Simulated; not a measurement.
# Ge3Ir3Mn3, a composed functional: a self-consistent calculation at fixed positions

Program: an electronic-structure code (development build), plane waves with its own PAW datasets. The cell is a known structure type with other elements put in, at an estimated volume. It was generated, and needn't be a real material.

## Input

Lengths are in Å, energies in eV and positions fractional. Keys for the starting density, mixing and convergence are left out.

```yaml
crystal:
  lattice:
    - [3.30357, 5.721949, 0.0]
    - [-3.30357, 5.721949, 0.0]
    - [0.0, 0.0, 3.559834]
  atoms:
    - { symbol: Ge, position: [0.3333, 0.3334, 0.0] }
    - { symbol: Ge, position: [0.6667, 0.6666, 0.0] }
    - { symbol: Ge, position: [0.0, 0.0, 0.5] }
    - { symbol: Ir, position: [0.2589, 0.7411, 0.0] }
    - { symbol: Ir, position: [0.7411, 0.0, 0.0] }
    - { symbol: Ir, position: [0.0, 0.2589, 0.0] }
    - { symbol: Mn, position: [0.5914, 0.4086, 0.5] }
    - { symbol: Mn, position: [0.4086, 0.0, 0.5] }
    - { symbol: Mn, position: [0.0, 0.5914, 0.5] }
kpoints:
  mp_grid: { grid: [2, 2, 3], shift: [0, 0, 0] }
magnetization:
  spin_polarized: false
scf:
  occupations: { method: fermi_dirac, width: 0.0483 }
hamiltonian:
  pseudopotentials: { kind: paw }
  xc:
    exchange: hjs_pbesol
    correlation: pbesol
    exx: { coeff: 0.213, omega: 0.204 }
basis:
  ecutwfc: 420
```

## Result

The hybrid ran on the mesh above. Its free energy and density were then corrected to a 3×3×5 mesh, by adding the change that a PBEsol run showed between the two meshes.

- Free energy: -59903.3751 eV per cell, -6655.9306 eV per atom (its zero depends on the PAW datasets)
- Valence electrons: 138
- k-points at the start of the run: 6
- Spin: not polarised

Electrons near each atom are the smooth valence density's integral over a sphere (radii in Å: Ge 1.40, Ir 1.40, Mn 1.40). The spheres may overlap, only waves up to 11 Å⁻¹ are summed, and the values aren't ionic charges.

| Atom | Electrons |
|---|---|
| Ge 1 | 13.34 |
| Ge 2 | 13.34 |
| Ge 3 | 13.72 |
| Ir 4 | 16.16 |
| Ir 5 | 16.16 |
| Ir 6 | 16.16 |
| Mn 7 | 14.31 |
| Mn 8 | 14.31 |
| Mn 9 | 14.31 |

Long-wave Fourier components of the smooth valence density, as the integral over the cell of the density times exp(-iG·r), in electrons:

| h k l | d, Å | Re | Im |
|---|---|---|---|
| 0 1 0 | 5.722 | 3.81 | 0.00 |
| 1 0 0 | 5.722 | 3.82 | 0.00 |
| 1 1 0 | 5.722 | 3.82 | 0.00 |
| 0 0 1 | 3.560 | 10.9 | 0.00 |
| 1 2 0 | 3.304 | 4.38 | 1.00 |
| 1 -1 0 | 3.304 | 4.38 | 1.00 |
| 2 1 0 | 3.304 | 4.38 | -1.00 |
| 0 1 1 | 3.023 | -3.48 | 0.00 |
| 0 1 -1 | 3.023 | -3.48 | 0.00 |
| 1 0 1 | 3.023 | -3.47 | 0.00 |
| 1 0 -1 | 3.023 | -3.47 | 0.00 |
| 1 1 1 | 3.023 | -3.47 | 0.00 |
| 1 1 -1 | 3.023 | -3.47 | 0.00 |
| 0 2 0 | 2.861 | 8.91 | 0.00 |

This state isn't known to be the ground state. Spin polarisation was switched off, and a magnetic state may lie much lower.
